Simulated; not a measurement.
# AgLi2Sb, RPBE: a self-consistent calculation at fixed positions

Program: an electronic-structure code (development build), plane waves with its own PAW datasets. The cell is a known structure type with other elements put in, at an estimated volume. It was generated, and needn't be a real material.

## Input

Lengths are in Å, energies in eV and positions fractional. Keys for the starting density, mixing and convergence are left out.

```yaml
crystal:
  lattice:
    - [0.0, 3.204998, 3.204998]
    - [3.204998, 0.0, 3.204998]
    - [3.204998, 3.204998, 0.0]
  atoms:
    - { symbol: Ag, position: [0.75, 0.75, 0.75] }
    - { symbol: Li, position: [0.5, 0.5, 0.5] }
    - { symbol: Sb, position: [0.0, 0.0, 0.0] }
    - { symbol: Li, position: [0.25, 0.25, 0.25] }
kpoints:
  mp_grid: { grid: [5, 5, 5], shift: [0.0, 0.0, 0.0] }
magnetization:
  spin_polarized: false
scf:
  occupations: { method: fermi_dirac }
  lower_state_search: "off"
hamiltonian:
  pseudopotentials: { kind: paw }
  xc: rpbe
basis:
  ecutwfc: 420
```

## Result

- Free energy: -14504.0887 eV per cell, -3626.0222 eV per atom (its zero depends on the PAW datasets)
- Energy extrapolated to zero smearing: -14504.0864 eV per cell
- Valence electrons: 40
- k-points at the start of the run: 10
- Spin: not polarised

Electrons near each atom are the smooth valence density's integral over a sphere (radii in Å: Ag 1.40, Li 1.40, Sb 1.40). The spheres may overlap, only waves up to 11 Å⁻¹ are summed, and the values aren't ionic charges.

| Atom | Electrons |
|---|---|
| Ag 1 | 18.21 |
| Li 2 | 2.71 |
| Sb 3 | 13.30 |
| Li 4 | 2.82 |

Long-wave Fourier components of the smooth valence density, as its integral over the cell times exp(-iG·r), in electrons:

| h k l | d, Å | Re | Im |
|---|---|---|---|
| 0 0 1 | 3.701 | 8.36 | 12.3 |
| 0 1 0 | 3.701 | 8.36 | 12.3 |
| 1 0 0 | 3.701 | 8.36 | 12.3 |
| 1 1 1 | 3.701 | 8.36 | -12.3 |
| 0 1 1 | 3.205 | -3.83 | 0.00 |
| 1 0 1 | 3.205 | -3.83 | 0.00 |
| 1 1 0 | 3.205 | -3.83 | 0.00 |
| 0 1 -1 | 2.266 | 19.6 | 0.00 |
| 1 0 -1 | 2.266 | 19.6 | 0.00 |
| 1 1 2 | 2.266 | 19.6 | 0.00 |
| 1 2 1 | 2.266 | 19.6 | 0.00 |
| 1 -1 0 | 2.266 | 19.6 | 0.00 |
| 2 1 1 | 2.266 | 19.6 | 0.00 |
| 0 1 2 | 1.933 | 4.10 | -6.47 |

This state isn't known to be the ground state.
